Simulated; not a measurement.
# EuHg, ωPBEh: a self-consistent calculation at fixed positions

Program: an electronic-structure code (development build), plane waves with its own PAW datasets. The cell is a known structure type with other elements put in, then strained and with its atoms displaced. It was generated, and needn't be a real material.

## Input

Lengths are in Å, energies in eV and positions fractional. Keys for the starting density, mixing and convergence are left out.

```yaml
crystal:
  lattice:
    - [3.75246, -0.000177, -0.013489]
    - [-0.000177, 3.763667, 0.015552]
    - [-0.013489, 0.015552, 3.757793]
  atoms:
    - { symbol: Eu, position: [0.453614, 0.504262, 0.478091], spin: 7.0 }
    - { symbol: Hg, position: [0.975059, 0.962431, 0.966506] }
kpoints:
  mp_grid: { grid: [3, 3, 3], shift: [0, 0, 0] }
magnetization:
  spin_polarized: true
scf:
  occupations: { method: fermi_dirac }
hamiltonian:
  pseudopotentials: { kind: paw }
  xc: wpbeh
basis:
  ecutwfc: 420
```

## Result

The hybrid ran on the mesh above. Its free energy and density were then corrected to a 5×5×5 mesh, by adding the change that a PBE run showed between the two meshes.

- Free energy: -22568.1585 eV per cell, -11284.0792 eV per atom (its zero depends on the PAW datasets)
- Valence electrons: 37
- k-points at the start of the run: 14
- Spin: collinear
- Total spin moment of the cell: about 7.5 μB

Electrons near each atom are the smooth valence density's integral over a sphere (radii in Å: Eu 1.40, Hg 1.40). The spheres may overlap, only waves up to 11 Å⁻¹ are summed, and the values aren't ionic charges. The spin moments are the program's own, from other spheres that don't overlap.

| Atom | Electrons | Spin moment, μB |
|---|---|---|
| Eu 1 | 14.93 | 7.00 |
| Hg 2 | 18.69 | 0.09 |

Long-wave Fourier components of the smooth valence density, as its integral over the cell times exp(-iG·r), in electrons:

| h k l | d, Å | Re | Im |
|---|---|---|---|
| 0 1 0 | 3.764 | 2.69 | 3.76 |
| 0 0 1 | 3.758 | 2.88 | 1.48 |
| 1 0 0 | 3.752 | 3.41 | -1.04 |
| 0 1 1 | 2.670 | 18.8 | 5.82 |
| 1 0 -1 | 2.665 | 19.8 | 0.74 |
| 1 -1 0 | 2.657 | 19.4 | 1.84 |
| 1 1 0 | 2.657 | 18.7 | 6.56 |
| 0 1 -1 | 2.648 | 19.7 | -1.14 |
| 1 0 1 | 2.646 | 18.3 | 7.61 |
| 1 -1 -1 | 2.181 | 1.53 | -3.76 |
| 1 1 1 | 2.170 | 0.79 | 2.23 |
| 1 1 -1 | 2.169 | 1.69 | 0.70 |
| 1 -1 1 | 2.159 | 2.39 | -1.90 |
| 0 2 0 | 1.882 | 11.7 | 2.90 |

This state isn't known to be the ground state.
